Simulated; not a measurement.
# HoRh2P2, PBE: a self-consistent calculation at fixed positions

Program: an electronic-structure code (development build), plane waves with its own PAW datasets. The cell is a known structure type with other elements put in, then strained and with its atoms displaced. It was generated, and needn't be a real material.

## Input

Lengths are in Å, energies in eV and positions fractional. Keys for the starting density, mixing and convergence are left out.

```yaml
crystal:
  lattice:
    - [0.008686, 4.007326, -0.137541]
    - [3.967884, 0.008686, 0.009415]
    - [1.976862, 2.174874, -4.700216]
  atoms:
    - { symbol: Ho, position: [0.964524, 0.007233, 0.004959] }
    - { symbol: Rh, position: [0.742777, 0.263001, 0.484258] }
    - { symbol: Rh, position: [0.244647, 0.77855, 0.521426] }
    - { symbol: P, position: [0.405226, 0.389949, 0.280123] }
    - { symbol: P, position: [0.662382, 0.660238, 0.643568] }
kpoints:
  mp_grid: { grid: [5, 5, 4], shift: [0.5, 0.0, 0.5] }
magnetization:
  spin_polarized: false
scf:
  occupations: { method: fermi_dirac }
  lower_state_search: "off"
hamiltonian:
  pseudopotentials: { kind: paw }
  xc: pbe
basis:
  ecutwfc: 420
```

## Result

- Free energy: -25635.5731 eV per cell, -5127.1146 eV per atom (its zero depends on the PAW datasets)
- Energy extrapolated to zero smearing: -25635.2254 eV per cell
- Valence electrons: 65
- k-points at the start of the run: 50
- Spin: not polarised

Electrons near each atom are the smooth valence density's integral over a sphere (radii in Å: Ho 1.40, Rh 1.40, P 1.39). The spheres may overlap, only waves up to 11 Å⁻¹ are summed, and the values aren't ionic charges.

| Atom | Electrons |
|---|---|
| Ho 1 | 19.11 |
| Rh 2 | 17.41 |
| Rh 3 | 17.31 |
| P 4 | 5.63 |
| P 5 | 6.41 |

Long-wave Fourier components of the smooth valence density, as its integral over the cell times exp(-iG·r), in electrons:

| h k l | d, Å | Re | Im |
|---|---|---|---|
| 0 0 1 | 4.628 | -13.0 | -0.70 |
| 1 0 1 | 3.769 | 16.5 | 3.01 |
| 0 1 0 | 3.654 | 13.2 | -0.30 |
| 0 1 1 | 3.640 | 9.16 | -0.74 |
| 1 0 0 | 3.581 | 11.3 | 4.12 |
| 1 1 1 | 2.823 | -4.22 | 3.72 |
| 1 -1 0 | 2.810 | -4.43 | -0.22 |
| 1 0 2 | 2.530 | 9.63 | 2.53 |
| 1 1 2 | 2.461 | 27.0 | -0.99 |
| 1 -1 1 | 2.461 | 27.9 | 5.29 |
| 0 1 -1 | 2.442 | 14.5 | -1.05 |
| 0 1 2 | 2.430 | 18.1 | -1.39 |
| 1 0 -1 | 2.364 | 10.5 | 1.94 |
| 1 1 0 | 2.362 | 27.6 | 0.48 |

This state isn't known to be the ground state.
